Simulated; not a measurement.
# CuO2Ca2Br2, a composed functional: a self-consistent calculation at fixed positions

Program: an electronic-structure code (development build), plane waves with its own PAW datasets. The cell is a known structure type with other elements put in, at an estimated volume. It was generated, and needn't be a real material.

## Input

Lengths are in Å, energies in eV and positions fractional. Keys for the starting density, mixing and convergence are left out.

```yaml
crystal:
  lattice:
    - [0.0, 3.988589, 0.0]
    - [3.988589, 0.0, 0.0]
    - [1.994294, 1.994294, -7.724924]
  atoms:
    - { symbol: Cu, position: [0.0, 0.0, 0.0] }
    - { symbol: O, position: [0.5, 0.0, 0.0] }
    - { symbol: O, position: [0.0, 0.5, 0.0] }
    - { symbol: Ca, position: [0.3957, 0.3957, 0.2086] }
    - { symbol: Ca, position: [0.6043, 0.6043, 0.7914] }
    - { symbol: Br, position: [0.1826, 0.1826, 0.6348] }
    - { symbol: Br, position: [0.8174, 0.8174, 0.3652] }
kpoints:
  mp_grid: { grid: [5, 5, 3], shift: [0.0, 0.0, 0.5] }
magnetization:
  spin_polarized: false
scf:
  occupations: { method: fermi_dirac }
  lower_state_search: "off"
hamiltonian:
  pseudopotentials: { kind: paw }
  xc: { exchange: { rpw86: 0.81, slater: 0.19 }, correlation: vwn5 }
basis:
  ecutwfc: 420
```

## Result

- Free energy: -17157.9574 eV per cell, -2451.1368 eV per atom (its zero depends on the PAW datasets)
- Energy extrapolated to zero smearing: -17157.9457 eV per cell
- Valence electrons: 65
- k-points at the start of the run: 24
- Spin: not polarised

Electrons near each atom are the smooth valence density's integral over a sphere (radii in Å: Cu 1.40, O 0.95, Ca 1.40, Br 1.40). The spheres may overlap, only waves up to 11 Å⁻¹ are summed, and the values aren't ionic charges.

| Atom | Electrons |
|---|---|
| Cu 1 | 18.90 |
| O 2 | 5.67 |
| O 3 | 5.67 |
| Ca 4 | 8.45 |
| Ca 5 | 8.45 |
| Br 6 | 6.19 |
| Br 7 | 6.19 |

Long-wave Fourier components of the smooth valence density, as its integral over the cell times exp(-iG·r), in electrons:

| h k l | d, Å | Re | Im |
|---|---|---|---|
| 0 0 1 | 7.725 | 26.1 | 0.00 |
| 0 0 2 | 3.862 | 13.6 | 0.00 |
| 0 1 0 | 3.862 | 8.69 | 0.00 |
| 0 1 1 | 3.862 | 8.69 | 0.00 |
| 1 0 0 | 3.862 | 8.69 | 0.00 |
| 1 0 1 | 3.862 | 8.69 | 0.00 |
| 0 1 2 | 3.153 | 13.1 | 0.00 |
| 0 1 -1 | 3.153 | 13.1 | 0.00 |
| 1 0 2 | 3.153 | 13.1 | 0.00 |
| 1 0 -1 | 3.153 | 13.1 | 0.00 |
| 1 1 1 | 2.820 | 21.2 | 0.00 |
| 1 -1 0 | 2.820 | 21.2 | 0.00 |
| 1 1 0 | 2.649 | 4.99 | 0.00 |
| 1 1 2 | 2.649 | 4.99 | 0.00 |

This state isn't known to be the ground state.
